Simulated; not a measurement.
# Bi2SmBrO4, PBE: a self-consistent calculation at fixed positions

Program: an electronic-structure code (development build), plane waves with its own PAW datasets. The cell is a known structure type with other elements put in, then strained and with its atoms displaced. It was generated, and needn't be a real material.

## Input

Lengths are in Å, energies in eV and positions fractional. Keys for the starting density, mixing and convergence are left out.

```yaml
crystal:
  lattice:
    - [3.872998, 0.011988, 0.028646]
    - [0.011988, 3.900819, 0.021212]
    - [0.067158, 0.04973, 9.022866]
  atoms:
    - { symbol: Bi, position: [0.45448, 0.45039, 0.738711] }
    - { symbol: Bi, position: [0.499117, 0.494193, 0.281101] }
    - { symbol: Sm, position: [0.999844, 0.05537, 0.005541] }
    - { symbol: Br, position: [0.950819, 0.981826, 0.500158] }
    - { symbol: O, position: [0.48259, 0.940424, 0.840325] }
    - { symbol: O, position: [0.007578, 0.584596, 0.850526] }
    - { symbol: O, position: [0.521395, 0.993254, 0.133878] }
    - { symbol: O, position: [0.035937, 0.544792, 0.14902] }
kpoints:
  mp_grid: { grid: [5, 5, 2], shift: [0.5, 0.5, 0.0] }
magnetization:
  spin_polarized: false
scf:
  occupations: { method: fermi_dirac }
  lower_state_search: "off"
hamiltonian:
  pseudopotentials: { kind: paw }
  xc: pbe
basis:
  ecutwfc: 420
```

## Result

- Free energy: -38089.4674 eV per cell, -4761.1834 eV per atom (its zero depends on the PAW datasets)
- Energy extrapolated to zero smearing: -38089.1178 eV per cell
- Valence electrons: 77
- k-points at the start of the run: 26
- Spin: not polarised

Electrons near each atom are the smooth valence density's integral over a sphere (radii in Å: Bi 1.40, Sm 1.40, Br 1.40, O 0.95). The spheres may overlap, only waves up to 11 Å⁻¹ are summed, and the values aren't ionic charges.

| Atom | Electrons |
|---|---|
| Bi 1 | 12.91 |
| Bi 2 | 12.65 |
| Sm 3 | 13.87 |
| Br 4 | 6.07 |
| O 5 | 5.71 |
| O 6 | 5.71 |
| O 7 | 5.68 |
| O 8 | 5.69 |

Long-wave Fourier components of the smooth valence density, as its integral over the cell times exp(-iG·r), in electrons:

| h k l | d, Å | Re | Im |
|---|---|---|---|
| 0 0 1 | 9.022 | 18.6 | 0.34 |
| 0 0 2 | 4.511 | -10.2 | 1.24 |
| 0 1 0 | 3.901 | -4.28 | -0.43 |
| 1 0 0 | 3.873 | -4.51 | -2.76 |
| 0 1 1 | 3.595 | 8.77 | 0.35 |
| 1 0 1 | 3.578 | 11.6 | -2.19 |
| 0 1 -1 | 3.566 | 8.60 | -0.70 |
| 1 0 -1 | 3.540 | 6.08 | -1.03 |
| 0 0 3 | 3.007 | -4.90 | -4.15 |
| 0 1 2 | 2.966 | 22.7 | -4.44 |
| 1 0 2 | 2.960 | 25.4 | 1.54 |
| 0 1 -2 | 2.935 | 27.9 | 0.88 |
| 1 0 -2 | 2.917 | 25.0 | 5.37 |
| 1 1 0 | 2.756 | 7.37 | 5.44 |

This state isn't known to be the ground state.
